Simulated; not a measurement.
# S8Ba4Cd4, r2SCAN: a self-consistent calculation at fixed positions

Program: an electronic-structure code (development build), plane waves with its own PAW datasets. The cell is a known structure type with other elements put in, at an estimated volume, with no exact symmetry. It was generated, and needn't be a real material.

## Input

Lengths are in Å, energies in eV and positions fractional. Keys for the starting density, mixing and convergence are left out.

```yaml
crystal:
  lattice:
    - [7.16725742, 0.01680593, -0.04171621]
    - [0.00962197, 4.13683998, 0.00171571]
    - [-0.07977992, 0.00573237, 13.80154492]
  atoms:
    - { symbol: S, position: [0.408804, 0.276659, 0.265163] }
    - { symbol: S, position: [0.125773, 0.76403, 0.749774] }
    - { symbol: S, position: [0.885308, 0.262076, 0.241845] }
    - { symbol: S, position: [0.602101, 0.789034, 0.756073] }
    - { symbol: Ba, position: [0.136591, 0.743035, 0.363462] }
    - { symbol: Ba, position: [0.358821, 0.244027, 0.868251] }
    - { symbol: Ba, position: [0.603721, 0.785182, 0.125998] }
    - { symbol: Ba, position: [0.890581, 0.302689, 0.63338] }
    - { symbol: S, position: [0.237708, 0.724673, 0.022681] }
    - { symbol: S, position: [0.275455, 0.194666, 0.528446] }
    - { symbol: S, position: [0.766606, 0.699194, 0.457901] }
    - { symbol: S, position: [0.768587, 0.305368, 0.962967] }
    - { symbol: Cd, position: [0.135695, 0.18705, 0.103667] }
    - { symbol: Cd, position: [0.384834, 0.714549, 0.63503] }
    - { symbol: Cd, position: [0.628505, 0.235164, 0.382467] }
    - { symbol: Cd, position: [0.908861, 0.722458, 0.892762] }
kpoints:
  mp_grid: { grid: [3, 4, 2], shift: [0.5, 0.0, 0.5] }
magnetization:
  spin_polarized: false
scf:
  occupations: { method: methfessel_paxton, width: 0.0787 }
  lower_state_search: "off"
hamiltonian:
  pseudopotentials: { kind: paw }
  xc: r2scan
basis:
  ecutwfc: 500
```

## Result

- Free energy: -64200.4268 eV per cell, -4012.5267 eV per atom (its zero depends on the PAW datasets)
- Energy extrapolated to zero smearing: -64200.4268 eV per cell
- Valence electrons: 168
- k-points at the start of the run: 12
- Spin: not polarised

Electrons near each atom are the smooth valence density's integral over a sphere (radii in Å: S 1.32, Ba 1.40, Cd 1.40). The spheres may overlap, only waves up to 11 Å⁻¹ are summed, and the values aren't ionic charges.

| Atom | Electrons |
|---|---|
| S 1 | 5.51 |
| S 2 | 5.49 |
| S 3 | 5.34 |
| S 4 | 5.46 |
| Ba 5 | 7.38 |
| Ba 6 | 7.40 |
| Ba 7 | 7.37 |
| Ba 8 | 7.36 |
| S 9 | 5.49 |
| S 10 | 5.33 |
| S 11 | 5.43 |
| S 12 | 5.47 |
| Cd 13 | 18.74 |
| Cd 14 | 18.86 |
| Cd 15 | 18.91 |
| Cd 16 | 18.84 |

Long-wave Fourier components of the smooth valence density, as the integral over the cell of the density times exp(-iG·r), in electrons:

| h k l | d, Å | Re | Im |
|---|---|---|---|
| 0 0 1 | 13.801 | 3.91 | 1.99 |
| 1 0 0 | 7.167 | 0.78 | -4.94 |
| 0 0 2 | 6.900 | 3.65 | 2.80 |
| 1 0 -1 | 6.391 | 21.9 | -6.01 |
| 1 0 1 | 6.330 | 31.2 | -2.99 |
| 1 0 -2 | 5.000 | 40.8 | -2.39 |
| 1 0 2 | 4.942 | -26.3 | 4.76 |
| 0 0 3 | 4.600 | 11.5 | -4.60 |
| 0 1 0 | 4.137 | -0.85 | 1.00 |
| 0 1 1 | 3.964 | -33.6 | -5.58 |
| 0 1 -1 | 3.962 | 41.8 | 10.5 |
| 1 0 -3 | 3.892 | -10.9 | -7.35 |
| 1 0 3 | 3.851 | -17.6 | 3.24 |
| 1 1 0 | 3.590 | 3.28 | -2.99 |

This state isn't known to be the ground state.
